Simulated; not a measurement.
# InS, a composed functional: a self-consistent calculation at fixed positions

Program: an electronic-structure code (development build), plane waves with its own PAW datasets. The cell is a known structure type with other elements put in, at an estimated volume. It was generated, and needn't be a real material.

## Input

Lengths are in Å, energies in eV and positions fractional. Keys for the starting density, mixing and convergence are left out.

```yaml
crystal:
  lattice:
    - [3.625964, 0.0, 0.0]
    - [0.0, 3.625964, 0.0]
    - [0.0, 0.0, 3.625964]
  atoms:
    - { symbol: In, position: [0.5, 0.5, 0.5] }
    - { symbol: S, position: [0.0, 0.0, 0.0] }
kpoints:
  mp_grid: { grid: [5, 5, 5], shift: [0.0, 0.0, 0.0] }
magnetization:
  spin_polarized: false
scf:
  occupations: { method: fermi_dirac }
  lower_state_search: "off"
hamiltonian:
  pseudopotentials: { kind: paw }
  xc: { exchange: { rpbe: 0.83, b88: 0.17 }, correlation: lyp }
basis:
  ecutwfc: 420
```

## Result

- Free energy: -6511.4870 eV per cell, -3255.7435 eV per atom (its zero depends on the PAW datasets)
- Energy extrapolated to zero smearing: -6511.4694 eV per cell
- Valence electrons: 19
- k-points at the start of the run: 10
- Spin: not polarised

Electrons near each atom are the smooth valence density's integral over a sphere (radii in Å: In 1.40, S 1.32). The spheres may overlap, only waves up to 11 Å⁻¹ are summed, and the values aren't ionic charges.

| Atom | Electrons |
|---|---|
| In 1 | 11.20 |
| S 2 | 5.14 |

Long-wave Fourier components of the smooth valence density, as the integral over the cell of the density times exp(-iG·r), in electrons:

| h k l | d, Å | Re | Im |
|---|---|---|---|
| 0 0 1 | 3.626 | -5.18 | 0.00 |
| 0 1 0 | 3.626 | -5.18 | 0.00 |
| 1 0 0 | 3.626 | -5.18 | 0.00 |
| 0 1 1 | 2.564 | 8.38 | 0.00 |
| 0 1 -1 | 2.564 | 8.38 | 0.00 |
| 1 0 1 | 2.564 | 8.38 | 0.00 |
| 1 0 -1 | 2.564 | 8.38 | 0.00 |
| 1 1 0 | 2.564 | 8.38 | 0.00 |
| 1 -1 0 | 2.564 | 8.38 | 0.00 |
| 1 1 1 | 2.094 | -4.17 | 0.00 |
| 1 1 -1 | 2.094 | -4.17 | 0.00 |
| 1 -1 1 | 2.094 | -4.17 | 0.00 |
| 1 -1 -1 | 2.094 | -4.17 | 0.00 |
| 0 0 2 | 1.813 | 4.49 | 0.00 |

This state isn't known to be the ground state.
